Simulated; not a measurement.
# Zn5Na4P4, r2SCAN: a self-consistent calculation at fixed positions

Program: an electronic-structure code (development build), plane waves with its own PAW datasets. The cell is a known structure type with other elements put in, at an estimated volume. It was generated, and needn't be a real material.

## Input

Lengths are in Å, energies in eV and positions fractional. Keys for the starting density, mixing and convergence are left out.

```yaml
crystal:
  lattice:
    - [0.0, 0.0, 3.715816]
    - [5.264329, -5.264329, 1.857908]
    - [5.264329, 5.264329, -1.857908]
  atoms:
    - { symbol: Zn, position: [0.0, 0.0, 0.0] }
    - { symbol: Zn, position: [0.37722, 0.93317, 0.68761] }
    - { symbol: Zn, position: [0.31039, 0.31239, 0.93317] }
    - { symbol: Zn, position: [0.62278, 0.06683, 0.31239] }
    - { symbol: Zn, position: [0.68961, 0.68761, 0.06683] }
    - { symbol: Na, position: [0.11385, 0.2915, 0.5192] }
    - { symbol: Na, position: [0.40535, 0.4808, 0.2915] }
    - { symbol: Na, position: [0.88615, 0.7085, 0.4808] }
    - { symbol: Na, position: [0.59465, 0.5192, 0.7085] }
    - { symbol: P, position: [0.2434, 0.8174, 0.3042] }
    - { symbol: P, position: [0.0608, 0.6958, 0.8174] }
    - { symbol: P, position: [0.7566, 0.1826, 0.6958] }
    - { symbol: P, position: [0.9392, 0.3042, 0.1826] }
kpoints:
  mp_grid: { grid: [5, 3, 3], shift: [0.0, 0.0, 0.0] }
magnetization:
  spin_polarized: false
scf:
  occupations: { method: fermi_dirac, width: 0.0277 }
  lower_state_search: "off"
hamiltonian:
  pseudopotentials: { kind: paw }
  xc: r2scan
basis:
  ecutwfc: 500
```

## Result

- Free energy: -25616.3276 eV per cell, -1970.4867 eV per atom (its zero depends on the PAW datasets)
- Energy extrapolated to zero smearing: -25616.3191 eV per cell
- Valence electrons: 116
- k-points at the start of the run: 23
- Spin: not polarised

Electrons near each atom are the smooth valence density's integral over a sphere (radii in Å: Zn 1.40, Na 1.40, P 1.39). The spheres may overlap, only waves up to 11 Å⁻¹ are summed, and the values aren't ionic charges.

| Atom | Electrons |
|---|---|
| Zn 1 | 11.15 |
| Zn 2 | 11.13 |
| Zn 3 | 11.13 |
| Zn 4 | 11.13 |
| Zn 5 | 11.13 |
| Na 6 | 8.79 |
| Na 7 | 8.79 |
| Na 8 | 8.79 |
| Na 9 | 8.79 |
| P 10 | 4.59 |
| P 11 | 4.60 |
| P 12 | 4.59 |
| P 13 | 4.60 |

Long-wave Fourier components of the smooth valence density, as its integral over the cell times exp(-iG·r), in electrons:

| h k l | d, Å | Re | Im |
|---|---|---|---|
| 0 0 1 | 7.445 | 2.74 | 0.00 |
| 0 1 0 | 7.445 | 2.74 | 0.00 |
| 0 1 1 | 5.264 | 1.80 | 0.00 |
| 0 1 -1 | 5.264 | 1.80 | 0.00 |
| 0 0 2 | 3.722 | 2.15 | 0.00 |
| 0 2 0 | 3.722 | 2.15 | 0.00 |
| 1 0 0 | 3.504 | -6.99 | 0.00 |
| 1 0 -1 | 3.504 | -7.00 | 0.00 |
| 1 1 0 | 3.504 | -7.00 | 0.00 |
| 1 1 -1 | 3.504 | -7.00 | 0.00 |
| 0 1 2 | 3.329 | 10.2 | 0.00 |
| 0 1 -2 | 3.329 | -8.08 | 0.00 |
| 0 2 1 | 3.329 | -8.09 | 0.00 |
| 0 2 -1 | 3.329 | 10.2 | 0.00 |

This state isn't known to be the ground state.
